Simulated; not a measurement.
# RbNbO3, r2SCAN: a self-consistent calculation at fixed positions

Program: an electronic-structure code (development build), plane waves with its own PAW datasets. The cell is strained, with displaced atoms. It was generated, and needn't be a real material.

## Input

Lengths are in Å, energies in eV and positions fractional. Keys for the starting density, mixing and convergence are left out.

```yaml
crystal:
  lattice:
    - [4.150613, 0.074986, -0.063835]
    - [0.074986, 4.093759, 0.076195]
    - [-0.068715, 0.08202, 4.382165]
  atoms:
    - { symbol: Rb, position: [0.036339, 0.981552, 0.016432] }
    - { symbol: Nb, position: [0.490576, 0.495268, 0.503669] }
    - { symbol: O, position: [0.495071, 0.487661, 0.961564] }
    - { symbol: O, position: [0.502795, 0.983377, 0.491402] }
    - { symbol: O, position: [0.025478, 0.465806, 0.470823] }
kpoints:
  mp_grid: { grid: [4, 5, 4], shift: [0.5, 0.5, 0.5] }
magnetization:
  spin_polarized: false
scf:
  occupations: { method: fermi_dirac, width: 0.0223 }
  lower_state_search: "off"
hamiltonian:
  pseudopotentials: { kind: paw }
  xc: r2scan
basis:
  ecutwfc: 500
```

## Result

- Free energy: -9552.4304 eV per cell, -1910.4861 eV per atom (its zero depends on the PAW datasets)
- Energy extrapolated to zero smearing: -9552.4304 eV per cell
- Valence electrons: 40
- k-points at the start of the run: 40
- Spin: not polarised

Electrons near each atom are the smooth valence density's integral over a sphere (radii in Å: Rb 1.40, Nb 1.40, O 0.95). The spheres may overlap, only waves up to 11 Å⁻¹ are summed, and the values aren't ionic charges.

| Atom | Electrons |
|---|---|
| Rb 1 | 7.54 |
| Nb 2 | 11.44 |
| O 3 | 5.65 |
| O 4 | 5.72 |
| O 5 | 5.71 |

Long-wave Fourier components of the smooth valence density, as the integral over the cell of the density times exp(-iG·r), in electrons:

| h k l | d, Å | Re | Im |
|---|---|---|---|
| 0 0 1 | 4.378 | -8.29 | -0.35 |
| 1 0 0 | 4.147 | -8.26 | -2.77 |
| 0 1 0 | 4.090 | -7.93 | -0.55 |
| 1 0 -1 | 3.060 | 6.67 | 2.29 |
| 0 1 1 | 3.047 | 6.24 | -0.36 |
| 1 1 0 | 2.968 | 6.00 | -0.01 |
| 1 0 1 | 2.964 | 6.02 | -2.26 |
| 0 1 -1 | 2.933 | 5.93 | 1.89 |
| 1 -1 0 | 2.859 | 5.84 | 0.86 |
| 1 1 1 | 2.462 | 9.04 | 1.80 |
| 1 1 -1 | 2.451 | 9.39 | -1.54 |
| 1 -1 -1 | 2.449 | 8.52 | -4.88 |
| 1 -1 1 | 2.342 | 8.50 | -1.47 |
| 0 0 2 | 2.189 | 16.3 | 2.54 |

This state isn't known to be the ground state.
